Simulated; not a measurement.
# Pt6Eu2P2, r2SCAN: a self-consistent calculation at fixed positions

Program: an electronic-structure code (development build), plane waves with its own PAW datasets. The cell is strained, with displaced atoms. It was generated, and needn't be a real material.

## Input

Lengths are in Å, energies in eV and positions fractional. Keys for the starting density, mixing and convergence are left out.

```yaml
crystal:
  lattice:
    - [5.68094, -0.088134, -0.053293]
    - [-0.088134, 5.635533, -0.014055]
    - [-0.05029, -0.013263, 5.458376]
  atoms:
    - { symbol: Pt, position: [0.972951, 0.52782, 0.130663] }
    - { symbol: Pt, position: [0.489502, 0.988088, 0.860555] }
    - { symbol: Pt, position: [0.277097, 0.245137, 0.538953] }
    - { symbol: Pt, position: [0.27144, 0.783554, 0.486129] }
    - { symbol: Pt, position: [0.712768, 0.689886, 0.508204] }
    - { symbol: Pt, position: [0.728606, 0.268282, 0.482222] }
    - { symbol: Eu, position: [0.037551, 0.992277, 0.99795] }
    - { symbol: Eu, position: [0.516218, 0.522837, 0.974394] }
    - { symbol: P, position: [0.030732, 0.406055, 0.738543] }
    - { symbol: P, position: [0.487542, 0.041096, 0.297616] }
kpoints:
  mp_grid: { grid: [3, 3, 4], shift: [0.0, 0.0, 0.5] }
magnetization:
  spin_polarized: false
scf:
  occupations: { method: fermi_dirac, width: 0.0249 }
  lower_state_search: standard
hamiltonian:
  pseudopotentials: { kind: paw }
  xc: r2scan
basis:
  ecutwfc: 500
```

## Result

- Free energy: -94290.2658 eV per cell, -9429.0266 eV per atom (its zero depends on the PAW datasets)
- Energy extrapolated to zero smearing: -94290.2592 eV per cell
- Valence electrons: 152
- k-points at the start of the run: 18
- Spin: not polarised

Electrons near each atom are the smooth valence density's integral over a sphere (radii in Å: Pt 1.40, Eu 1.40, P 1.39). The spheres may overlap, only waves up to 11 Å⁻¹ are summed, and the values aren't ionic charges.

| Atom | Electrons |
|---|---|
| Pt 1 | 17.28 |
| Pt 2 | 17.35 |
| Pt 3 | 17.78 |
| Pt 4 | 17.33 |
| Pt 5 | 17.22 |
| Pt 6 | 17.63 |
| Eu 7 | 14.84 |
| Eu 8 | 14.84 |
| P 9 | 5.78 |
| P 10 | 6.15 |

Long-wave Fourier components of the smooth valence density, as its integral over the cell times exp(-iG·r), in electrons:

| h k l | d, Å | Re | Im |
|---|---|---|---|
| 1 0 0 | 5.678 | -10.9 | -1.44 |
| 0 1 0 | 5.633 | -2.96 | 2.24 |
| 0 0 1 | 5.458 | -14.1 | 4.58 |
| 1 -1 0 | 4.063 | -7.38 | -15.3 |
| 1 0 -1 | 3.972 | 4.42 | 16.0 |
| 1 1 0 | 3.938 | -6.95 | -17.6 |
| 0 1 -1 | 3.930 | -1.35 | -7.51 |
| 0 1 1 | 3.909 | 6.19 | 18.5 |
| 1 0 1 | 3.898 | 15.0 | -17.2 |
| 1 -1 -1 | 3.274 | 10.6 | -4.39 |
| 1 -1 1 | 3.244 | 0.72 | 9.59 |
| 1 1 -1 | 3.219 | 0.72 | 7.45 |
| 1 1 1 | 3.168 | 5.70 | -0.82 |
| 2 0 0 | 2.839 | 1.10 | -2.74 |

This state isn't known to be the ground state.
